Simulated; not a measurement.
# Br4Mn2, RPBE: a self-consistent calculation at fixed positions

Program: an electronic-structure code (development build), plane waves with its own PAW datasets. The cell is a known structure type with other elements put in, at an estimated volume. It was generated, and needn't be a real material.

## Input

Lengths are in Å, energies in eV and positions fractional. Keys for the starting density, mixing and convergence are left out.

```yaml
crystal:
  lattice:
    - [0.0, 5.57952777, 0.0]
    - [5.57952777, 0.0, 0.0]
    - [2.78976339, 2.78976339, -5.33869153]
  atoms:
    - { symbol: Br, position: [0.375, 0.375, 0.75] }
    - { symbol: Br, position: [0.625, 0.125, 0.25] }
    - { symbol: Br, position: [0.875, 0.875, 0.75] }
    - { symbol: Br, position: [0.125, 0.625, 0.25] }
    - { symbol: Mn, position: [0.0, 0.0, 0.0] }
    - { symbol: Mn, position: [0.75, 0.25, 0.5] }
kpoints:
  mp_grid: { grid: [4, 4, 4], shift: [0.0, 0.0, 0.5] }
magnetization:
  spin_polarized: false
scf:
  occupations: { method: fermi_dirac }
  lower_state_search: "off"
hamiltonian:
  pseudopotentials: { kind: paw }
  xc: rpbe
basis:
  ecutwfc: 420
```

## Result

- Free energy: -18964.7320 eV per cell, -3160.7887 eV per atom (its zero depends on the PAW datasets)
- Energy extrapolated to zero smearing: -18964.5531 eV per cell
- Valence electrons: 58
- k-points at the start of the run: 11
- Spin: not polarised

Electrons near each atom are the smooth valence density's integral over a sphere (radii in Å: Br 1.40, Mn 1.40). The spheres may overlap, only waves up to 11 Å⁻¹ are summed, and the values aren't ionic charges.

| Atom | Electrons |
|---|---|
| Br 1 | 6.16 |
| Br 2 | 6.16 |
| Br 3 | 6.16 |
| Br 4 | 6.16 |
| Mn 5 | 14.49 |
| Mn 6 | 14.49 |

Long-wave Fourier components of the smooth valence density, as its integral over the cell times exp(-iG·r), in electrons:

| h k l | d, Å | Re | Im |
|---|---|---|---|
| 0 1 0 | 4.945 | 12.8 | -12.8 |
| 0 1 1 | 4.945 | 12.8 | 12.8 |
| 1 0 0 | 4.945 | 12.8 | 12.8 |
| 1 0 1 | 4.945 | 12.8 | -12.8 |
| 1 -1 1 | 3.173 | 21.5 | 12.5 |
| 1 -1 -1 | 3.173 | 21.5 | -12.5 |
| 1 1 0 | 3.173 | 21.5 | 12.5 |
| 1 1 2 | 3.173 | 21.5 | -12.5 |
| 0 1 2 | 3.001 | 10.3 | -10.3 |
| 1 0 2 | 3.001 | 10.3 | 10.3 |
| 0 1 -1 | 3.001 | 10.3 | 10.3 |
| 1 0 -1 | 3.001 | 10.3 | -10.3 |
| 0 2 1 | 2.790 | 10.1 | 0.00 |
| 2 0 1 | 2.790 | 10.1 | 0.00 |

This state isn't known to be the ground state.
